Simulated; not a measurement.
# La2Ag2Sn2, PBE: a self-consistent calculation at fixed positions

Program: an electronic-structure code (development build), plane waves with its own PAW datasets. The cell is a known structure type with other elements put in, then strained and with its atoms displaced. It was generated, and needn't be a real material.

## Input

Lengths are in Å, energies in eV and positions fractional. Keys for the starting density, mixing and convergence are left out.

```yaml
crystal:
  lattice:
    - [2.347149, 3.990559, 0.114577]
    - [-2.403553, 4.023124, 0.088009]
    - [0.041609, 0.18318, 7.408187]
  atoms:
    - { symbol: La, position: [0.014843, 0.993925, 0.978432] }
    - { symbol: La, position: [0.02418, 0.992153, 0.518766] }
    - { symbol: Ag, position: [0.351577, 0.318334, 0.700891] }
    - { symbol: Ag, position: [0.624195, 0.661559, 0.198676] }
    - { symbol: Sn, position: [0.353462, 0.302589, 0.34048] }
    - { symbol: Sn, position: [0.63828, 0.676366, 0.754813] }
kpoints:
  mp_grid: { grid: [5, 5, 3], shift: [0.0, 0.5, 0.5] }
magnetization:
  spin_polarized: false
scf:
  occupations: { method: fermi_dirac, width: 0.1397 }
  lower_state_search: "off"
hamiltonian:
  pseudopotentials: { kind: paw }
  xc: pbe
basis:
  ecutwfc: 420
```

## Result

- Free energy: -39731.4101 eV per cell, -6621.9017 eV per atom (its zero depends on the PAW datasets)
- Energy extrapolated to zero smearing: -39731.3465 eV per cell
- Valence electrons: 88
- k-points at the start of the run: 38
- Spin: not polarised

Electrons near each atom are the smooth valence density's integral over a sphere (radii in Å: La 1.40, Ag 1.40, Sn 1.40). The spheres may overlap, only waves up to 11 Å⁻¹ are summed, and the values aren't ionic charges.

| Atom | Electrons |
|---|---|
| La 1 | 8.26 |
| La 2 | 8.45 |
| Ag 3 | 18.40 |
| Ag 4 | 18.15 |
| Sn 5 | 12.51 |
| Sn 6 | 12.56 |

Long-wave Fourier components of the smooth valence density, as the integral over the cell of the density times exp(-iG·r), in electrons:

| h k l | d, Å | Re | Im |
|---|---|---|---|
| 0 0 1 | 7.401 | -6.23 | 4.31 |
| 0 1 0 | 4.111 | -9.89 | -0.85 |
| 1 0 0 | 4.060 | -20.3 | -3.31 |
| 1 1 0 | 4.003 | -8.24 | -3.39 |
| 0 0 2 | 3.700 | -26.3 | -7.43 |
| 0 1 1 | 3.618 | 8.51 | 14.0 |
| 1 0 1 | 3.614 | 9.12 | 12.8 |
| 1 1 1 | 3.597 | -5.78 | -13.9 |
| 0 1 -1 | 3.570 | -6.78 | 11.5 |
| 1 0 -1 | 3.507 | -4.74 | 9.52 |
| 1 1 -1 | 3.449 | 13.1 | -10.6 |
| 1 1 2 | 2.788 | 12.0 | 5.54 |
| 1 0 2 | 2.784 | 30.6 | 1.85 |
| 0 1 2 | 2.772 | 26.0 | 1.54 |

This state isn't known to be the ground state.
